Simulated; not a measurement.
# Bi2O2Cl2, PBE with spin-orbit coupling: a self-consistent calculation at fixed positions

Program: an electronic-structure code (development build), plane waves with its own PAW datasets. The cell is strained, with displaced atoms. It was generated, and needn't be a real material.

## Input

Lengths are in Å, energies in eV and positions fractional. Keys for the starting density, mixing and convergence are left out.

```yaml
crystal:
  lattice:
    - [3.892271, 0.043088, -0.053291]
    - [0.043088, 4.104773, -0.121644]
    - [-0.100965, -0.230467, 7.704236]
  atoms:
    - { symbol: Bi, position: [0.970044, 0.479135, 0.175535] }
    - { symbol: Bi, position: [0.505655, 0.933862, 0.821314] }
    - { symbol: O, position: [0.977663, 0.976954, 0.975436] }
    - { symbol: O, position: [0.469151, 0.465059, 0.032719] }
    - { symbol: Cl, position: [0.994384, 0.520924, 0.654187] }
    - { symbol: Cl, position: [0.437276, 0.998008, 0.328764] }
kpoints:
  mp_grid: { grid: [5, 5, 3], shift: [0.5, 0.0, 0.5] }
magnetization:
  noncollinear: true
  spin_orbit: true
scf:
  occupations: { method: fermi_dirac }
hamiltonian:
  pseudopotentials: { kind: paw_fr }
  xc: pbe
total_charge: 2
basis:
  ecutwfc: 420
```

## Result

- Free energy: -28183.8132 eV per cell, -4697.3022 eV per atom (its zero depends on the PAW datasets)
- Energy extrapolated to zero smearing: -28183.6790 eV per cell
- Valence electrons: 54
- k-points at the start of the run: 38
- Spin: spinor wavefunctions, with every site's spin moment under 0.01 μB

Electrons near each atom are the smooth valence density's integral over a sphere (radii in Å: Bi 1.40, O 0.95, Cl 1.28). The spheres may overlap, only waves up to 11 Å⁻¹ are summed, and the values aren't ionic charges.

| Atom | Electrons |
|---|---|
| Bi 1 | 12.37 |
| Bi 2 | 12.37 |
| O 3 | 5.46 |
| O 4 | 5.46 |
| Cl 5 | 5.93 |
| Cl 6 | 5.91 |

Long-wave Fourier components of the smooth valence density, as its integral over the cell times exp(-iG·r), in electrons:

| h k l | d, Å | Re | Im |
|---|---|---|---|
| 0 0 1 | 7.692 | 16.4 | -0.53 |
| 0 1 0 | 4.099 | -0.64 | 3.08 |
| 1 0 0 | 3.891 | 0.26 | 0.26 |
| 0 0 2 | 3.846 | -6.45 | -1.16 |
| 0 1 -1 | 3.709 | 5.30 | -9.93 |
| 0 1 1 | 3.532 | -5.07 | 10.4 |
| 1 0 -1 | 3.509 | 0.25 | 8.71 |
| 1 0 1 | 3.436 | -0.95 | -5.98 |
| 0 1 -2 | 2.891 | 3.05 | -21.8 |
| 1 1 0 | 2.851 | -11.9 | -3.08 |
| 1 -1 0 | 2.793 | -11.2 | 0.92 |
| 1 0 -2 | 2.771 | -0.56 | 12.9 |
| 1 1 -1 | 2.727 | 5.39 | 1.17 |
| 0 1 2 | 2.725 | -3.35 | 16.9 |

A later search on this cell and these settings reached a state 2.8 meV per atom lower, so the state above isn't the ground state.
